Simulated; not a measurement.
# Rb2NaCrF6, r2SCAN: a self-consistent calculation at fixed positions

Program: an electronic-structure code (development build), plane waves with its own PAW datasets. The cell is strained, with displaced atoms. It was generated, and needn't be a real material.

## Input

Lengths are in Å, energies in eV and positions fractional. Keys for the starting density, mixing and convergence are left out.

```yaml
crystal:
  lattice:
    - [0.125114, 4.28713, 4.237185]
    - [4.250355, 0.022513, 4.339785]
    - [4.192119, 4.331494, 0.08075]
  atoms:
    - { symbol: Rb, position: [0.254493, 0.25684, 0.249826] }
    - { symbol: Rb, position: [0.753095, 0.756432, 0.734867] }
    - { symbol: Na, position: [0.501788, 0.496826, 0.494127] }
    - { symbol: Cr, position: [0.002295, 0.995474, 0.006513] }
    - { symbol: F, position: [0.771245, 0.222311, 0.233604] }
    - { symbol: F, position: [0.242171, 0.768755, 0.228291] }
    - { symbol: F, position: [0.233015, 0.767083, 0.767184] }
    - { symbol: F, position: [0.765436, 0.227179, 0.7772] }
    - { symbol: F, position: [0.229785, 0.235536, 0.772095] }
    - { symbol: F, position: [0.770301, 0.774522, 0.228498] }
kpoints:
  mp_grid: { grid: [4, 4, 4], shift: [0.5, 0.5, 0.0] }
magnetization:
  spin_polarized: false
scf:
  occupations: { method: gaussian, width: 0.035 }
  lower_state_search: "off"
hamiltonian:
  pseudopotentials: { kind: paw }
  xc: r2scan
basis:
  ecutwfc: 500
```

## Result

- Free energy: -16296.6967 eV per cell, -1629.6697 eV per atom (its zero depends on the PAW datasets)
- Energy extrapolated to zero smearing: -16296.6773 eV per cell
- Valence electrons: 83
- k-points at the start of the run: 32
- Spin: not polarised

Electrons near each atom are the smooth valence density's integral over a sphere (radii in Å: Rb 1.40, Na 1.40, Cr 1.40, F 0.96). The spheres may overlap, only waves up to 11 Å⁻¹ are summed, and the values aren't ionic charges.

| Atom | Electrons |
|---|---|
| Rb 1 | 7.47 |
| Rb 2 | 7.47 |
| Na 3 | 8.43 |
| Cr 4 | 13.96 |
| F 5 | 6.75 |
| F 6 | 6.74 |
| F 7 | 6.74 |
| F 8 | 6.73 |
| F 9 | 6.73 |
| F 10 | 6.74 |

Long-wave Fourier components of the smooth valence density, as the integral over the cell of the density times exp(-iG·r), in electrons:

| h k l | d, Å | Re | Im |
|---|---|---|---|
| 1 1 1 | 4.978 | 8.84 | -0.72 |
| 0 1 0 | 4.942 | 8.88 | 0.20 |
| 0 0 1 | 4.849 | 8.26 | -0.78 |
| 1 0 0 | 4.782 | 7.78 | -0.14 |
| 1 0 1 | 4.298 | 19.6 | -0.42 |
| 1 1 0 | 4.245 | 19.7 | 1.49 |
| 0 1 1 | 4.155 | 19.7 | -0.64 |
| 1 2 1 | 3.037 | 14.0 | -0.06 |
| 0 1 -1 | 3.029 | 14.0 | 0.17 |
| 2 1 1 | 3.012 | 13.6 | 0.49 |
| 1 1 2 | 3.011 | 13.7 | 0.11 |
| 1 -1 0 | 2.964 | 13.6 | 0.79 |
| 1 0 -1 | 2.907 | 13.3 | -0.62 |
| 2 1 2 | 2.599 | 0.33 | -0.96 |

This state isn't known to be the ground state. Spin polarisation was switched off, and a magnetic state may lie much lower.
